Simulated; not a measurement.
# Cr2O2Cl2, PBE +U: a self-consistent calculation at fixed positions

Program: an electronic-structure code (development build), plane waves with its own PAW datasets. The cell is a known structure type with other elements put in, then strained and with its atoms displaced. It was generated, and needn't be a real material.

## Input

Lengths are in Å, energies in eV and positions fractional. Keys for the starting density, mixing and convergence are left out.

```yaml
crystal:
  lattice:
    - [3.718216, -0.083212, 0.009489]
    - [-0.06962, 2.956593, 0.037232]
    - [0.020536, 0.096306, 7.905232]
  atoms:
    - { symbol: Cr, position: [0.283155, 0.271419, 0.103923] }
    - { symbol: Cr, position: [0.767452, 0.716964, 0.904825] }
    - { symbol: O, position: [0.22185, 0.822354, 0.981804] }
    - { symbol: O, position: [0.7367, 0.25409, 0.058734] }
    - { symbol: Cl, position: [0.256145, 0.755347, 0.337445] }
    - { symbol: Cl, position: [0.767766, 0.304939, 0.680901] }
kpoints:
  mp_grid: { grid: [5, 6, 3], shift: [0.5, 0.0, 0.0] }
magnetization:
  spin_polarized: true
scf:
  occupations: { method: fermi_dirac, width: 0.1151 }
hamiltonian:
  pseudopotentials: { kind: paw }
  xc: pbe
  hubbard:
    projectors: all-electron-ortho-atomic
    sites: [{ species: Cr, l: d, u: 7.17, j: 0.79 }]
basis:
  ecutwfc: 420
```

## Result

- Free energy: -10043.8131 eV per cell, -1673.9688 eV per atom (its zero depends on the PAW datasets)
- Energy extrapolated to zero smearing: -10043.8131 eV per cell
- Valence electrons: 54
- k-points at the start of the run: 46
- Spin: collinear
- Total spin moment of the cell: about 0.0 μB

Electrons near each atom are the smooth valence density's integral over a sphere (radii in Å: Cr 1.40, O 0.95, Cl 1.28). The spheres may overlap, only waves up to 11 Å⁻¹ are summed, and the values aren't ionic charges. The spin moments are the program's own, from other spheres that don't overlap.

| Atom | Electrons | Spin moment, μB |
|---|---|---|
| Cr 1 | 15.29 | -2.03 |
| Cr 2 | 14.45 | 2.19 |
| O 3 | 6.06 | -0.01 |
| O 4 | 5.99 | -0.01 |
| Cl 5 | 6.31 | 0.00 |
| Cl 6 | 6.34 | 0.00 |

Long-wave Fourier components of the smooth valence density, as its integral over the cell times exp(-iG·r), in electrons:

| h k l | d, Å | Re | Im |
|---|---|---|---|
| 0 0 1 | 7.903 | 26.0 | -1.72 |
| 0 0 2 | 3.952 | 10.2 | -2.00 |
| 1 0 0 | 3.715 | -0.23 | 0.18 |
| 1 0 1 | 3.370 | -16.7 | 3.30 |
| 1 0 -1 | 3.354 | 15.9 | -2.00 |
| 0 1 0 | 2.954 | -2.33 | -0.38 |
| 0 1 1 | 2.790 | -7.02 | -1.52 |
| 0 1 -1 | 2.744 | 6.44 | 0.67 |
| 1 0 2 | 2.715 | -7.48 | 2.10 |
| 1 0 -2 | 2.699 | 7.78 | -3.24 |
| 0 0 3 | 2.634 | 6.35 | -2.89 |
| 0 1 2 | 2.395 | -20.6 | 2.32 |
| 1 -1 0 | 2.366 | 3.91 | -6.24 |
| 0 1 -2 | 2.338 | 22.3 | 0.98 |

This state isn't known to be the ground state.
